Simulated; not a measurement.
# Ta4Al8O16, PBE: a self-consistent calculation at fixed positions

Program: an electronic-structure code (development build), plane waves with its own PAW datasets. The cell is a slab in vacuum. It was generated, and needn't be a real material.

## Input

Lengths are in Å, energies in eV and positions fractional. Keys for the starting density, mixing and convergence are left out.

```yaml
crystal:
  lattice:
    - [9.299634, 0.0, 0.0]
    - [1.257033, 4.560197, 0.0]
    - [0.0, 0.0, 18.113477]
  atoms:
    - { symbol: Ta, position: [0.074471, 0.676334, 0.169413] }
    - { symbol: Ta, position: [0.870495, 0.26121, 0.366472] }
    - { symbol: Ta, position: [0.676997, 0.870384, 0.066511] }
    - { symbol: Ta, position: [0.468861, 0.482596, 0.271101] }
    - { symbol: Al, position: [0.984435, 0.219708, 0.061172] }
    - { symbol: Al, position: [0.786936, 0.823193, 0.257411] }
    - { symbol: Al, position: [0.453662, 0.477679, 0.089752] }
    - { symbol: Al, position: [0.245581, 0.093315, 0.291971] }
    - { symbol: Al, position: [0.302238, 0.06279, 0.13951] }
    - { symbol: Al, position: [0.09861, 0.663323, 0.343356] }
    - { symbol: Al, position: [0.775103, 0.334888, 0.172567] }
    - { symbol: Al, position: [0.55838, 0.937518, 0.374543] }
    - { symbol: O, position: [0.143645, 0.122955, 0.10013] }
    - { symbol: O, position: [0.940337, 0.739509, 0.298916] }
    - { symbol: O, position: [0.602579, 0.417217, 0.131398] }
    - { symbol: O, position: [0.405007, 0.002579, 0.332544] }
    - { symbol: O, position: [0.880885, 0.437672, 0.120349] }
    - { symbol: O, position: [0.675501, 0.040128, 0.320083] }
    - { symbol: O, position: [0.340326, 0.372152, 0.153759] }
    - { symbol: O, position: [0.137129, 0.964373, 0.350709] }
    - { symbol: O, position: [0.961289, 0.900041, 0.05292] }
    - { symbol: O, position: [0.743376, 0.512218, 0.251703] }
    - { symbol: O, position: [0.481348, 0.303471, 0.016886] }
    - { symbol: O, position: [0.272555, 0.908911, 0.22127] }
    - { symbol: O, position: [0.809722, 0.963122, 0.18286] }
    - { symbol: O, position: [0.606462, 0.565928, 0.383198] }
    - { symbol: O, position: [0.411487, 0.832174, 0.089575] }
    - { symbol: O, position: [0.208922, 0.436728, 0.285252] }
kpoints:
  mp_grid: { grid: [2, 4, 1], shift: [0.5, 0.5, 0.0] }
magnetization:
  spin_polarized: false
scf:
  occupations: { method: fermi_dirac }
  lower_state_search: "off"
hamiltonian:
  pseudopotentials: { kind: paw }
  xc: pbe
basis:
  ecutwfc: 420
```

## Result

- Free energy: -53099.5477 eV per cell, -1896.4124 eV per atom (its zero depends on the PAW datasets)
- Energy extrapolated to zero smearing: -53099.1744 eV per cell
- Valence electrons: 172
- k-points at the start of the run: 4
- Spin: not polarised

Electrons near each atom are the smooth valence density's integral over a sphere (radii in Å: Ta 1.40, Al 1.40, O 0.95). The spheres may overlap, only waves up to 11 Å⁻¹ are summed, and the values aren't ionic charges.

| Atom | Electrons |
|---|---|
| Ta 1 | 10.67 |
| Ta 2 | 10.63 |
| Ta 3 | 10.55 |
| Ta 4 | 10.66 |
| Al 5 | 5.58 |
| Al 6 | 7.04 |
| Al 7 | 7.12 |
| Al 8 | 7.15 |
| Al 9 | 6.76 |
| Al 10 | 5.50 |
| Al 11 | 6.27 |
| Al 12 | 5.11 |
| O 13 | 5.96 |
| O 14 | 5.95 |
| O 15 | 5.92 |
| O 16 | 5.97 |
| O 17 | 6.01 |
| O 18 | 5.92 |
| O 19 | 5.91 |
| O 20 | 5.94 |
| O 21 | 5.71 |
| O 22 | 5.94 |
| O 23 | 5.71 |
| O 24 | 5.98 |
| O 25 | 5.96 |
| O 26 | 5.66 |
| O 27 | 5.98 |
| O 28 | 5.98 |

Long-wave Fourier components of the smooth valence density, as its integral over the cell times exp(-iG·r), in electrons:

| h k l | d, Å | Re | Im |
|---|---|---|---|
| 0 0 1 | 18.113 | 31.5 | -126 |
| 0 0 2 | 9.057 | -36.1 | -18.3 |
| 1 0 0 | 8.965 | -3.52 | 9.16 |
| 1 0 1 | 8.035 | -0.66 | -0.98 |
| 1 0 -1 | 8.035 | -6.34 | -0.35 |
| 1 0 2 | 6.372 | -8.33 | 6.22 |
| 1 0 -2 | 6.372 | 1.03 | 10.3 |
| 0 0 3 | 6.038 | 19.4 | -20.2 |
| 1 0 3 | 5.008 | 2.51 | 5.68 |
| 1 0 -3 | 5.008 | -20.3 | 10.0 |
| 1 1 0 | 4.587 | 9.77 | 3.08 |
| 0 1 0 | 4.560 | -0.15 | 3.91 |
| 0 0 4 | 4.528 | -24.5 | -34.0 |
| 2 0 0 | 4.483 | 1.73 | 3.09 |

This state isn't known to be the ground state.
